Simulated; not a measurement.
# Au8Pb3P8, a composed functional: a self-consistent calculation at fixed positions

Program: an electronic-structure code (development build), plane waves with its own PAW datasets. The cell is a crystal's, with a point defect. It was generated, and needn't be a real material.

## Input

Lengths are in Å, energies in eV and positions fractional. Keys for the starting density, mixing and convergence are left out.

```yaml
crystal:
  lattice:
    - [6.458125, -0.02257, -0.293966]
    - [1.634357, -5.661027, -0.197379]
    - [0.509491, -0.244439, -11.010822]
  atoms:
    - { symbol: Au, position: [0.109346, 0.560383, 0.746333] }
    - { symbol: Au, position: [0.603149, 0.555885, 0.745942] }
    - { symbol: Au, position: [0.398467, 0.446679, 0.247916] }
    - { symbol: Au, position: [0.885935, 0.440221, 0.250905] }
    - { symbol: Au, position: [0.994707, 0.994696, 0.993001] }
    - { symbol: Au, position: [0.483994, 0.00523, 0.005168] }
    - { symbol: Au, position: [0.002891, 0.012156, 0.491704] }
    - { symbol: Au, position: [0.503777, 0.989135, 0.500366] }
    - { symbol: Pb, position: [0.744942, 0.034995, 0.752268] }
    - { symbol: Pb, position: [0.259936, 0.95359, 0.252906] }
    - { symbol: Pb, position: [0.772923, 0.94381, 0.256042] }
    - { symbol: P, position: [0.083709, 0.608808, 0.955577] }
    - { symbol: P, position: [0.608474, 0.613953, 0.958377] }
    - { symbol: P, position: [0.400334, 0.417601, 0.454621] }
    - { symbol: P, position: [0.906983, 0.405092, 0.457551] }
    - { symbol: P, position: [0.401173, 0.389288, 0.045089] }
    - { symbol: P, position: [0.881098, 0.402587, 0.04147] }
    - { symbol: P, position: [0.103341, 0.614268, 0.549614] }
    - { symbol: P, position: [0.594974, 0.590814, 0.544377] }
kpoints:
  mp_grid: { grid: [3, 3, 2], shift: [0.0, 0.5, 0.0] }
magnetization:
  spin_polarized: false
scf:
  occupations: { method: fermi_dirac }
  lower_state_search: "off"
hamiltonian:
  pseudopotentials: { kind: paw }
  xc:
    exchange: { pbe: { weight: 1.0, kappa: 1.012, mu: 0.1389 } }
    correlation: { pbe: { weight: 1.0, beta: 0.0442 } }
basis:
  ecutwfc: 420
```

## Result

- Free energy: -145611.7171 eV per cell, -7663.7746 eV per atom (its zero depends on the PAW datasets)
- Energy extrapolated to zero smearing: -145611.6149 eV per cell
- Valence electrons: 234
- k-points at the start of the run: 10
- Spin: not polarised

Electrons near each atom are the smooth valence density's integral over a sphere (radii in Å: Au 1.40, Pb 1.40, P 1.39). The spheres may overlap, only waves up to 11 Å⁻¹ are summed, and the values aren't ionic charges.

| Atom | Electrons |
|---|---|
| Au 1 | 18.08 |
| Au 2 | 18.02 |
| Au 3 | 18.09 |
| Au 4 | 18.05 |
| Au 5 | 18.00 |
| Au 6 | 18.07 |
| Au 7 | 18.08 |
| Au 8 | 17.94 |
| Pb 9 | 11.90 |
| Pb 10 | 12.01 |
| Pb 11 | 11.99 |
| P 12 | 5.11 |
| P 13 | 5.12 |
| P 14 | 5.10 |
| P 15 | 5.15 |
| P 16 | 5.07 |
| P 17 | 5.17 |
| P 18 | 5.23 |
| P 19 | 5.30 |

Long-wave Fourier components of the smooth valence density, as its integral over the cell times exp(-iG·r), in electrons:

| h k l | d, Å | Re | Im |
|---|---|---|---|
| 0 0 1 | 10.968 | -1.23 | -13.8 |
| 1 0 0 | 6.185 | -0.58 | 11.6 |
| 0 1 0 | 5.651 | 13.1 | 5.71 |
| 1 0 1 | 5.571 | -10.1 | -0.52 |
| 0 0 2 | 5.484 | -9.24 | 1.48 |
| 1 0 -1 | 5.221 | 9.59 | -0.29 |
| 0 1 1 | 5.115 | -16.9 | -11.1 |
| 0 1 -1 | 4.937 | 18.2 | 9.75 |
| 1 1 0 | 4.904 | 4.94 | 7.87 |
| 1 1 1 | 4.650 | -12.7 | 3.29 |
| 1 1 -1 | 4.322 | 10.6 | 0.75 |
| 1 0 2 | 4.267 | -0.72 | -5.81 |
| 0 1 2 | 4.024 | 68.3 | 0.70 |
| 1 0 -2 | 3.957 | 1.67 | -14.6 |

This state isn't known to be the ground state.
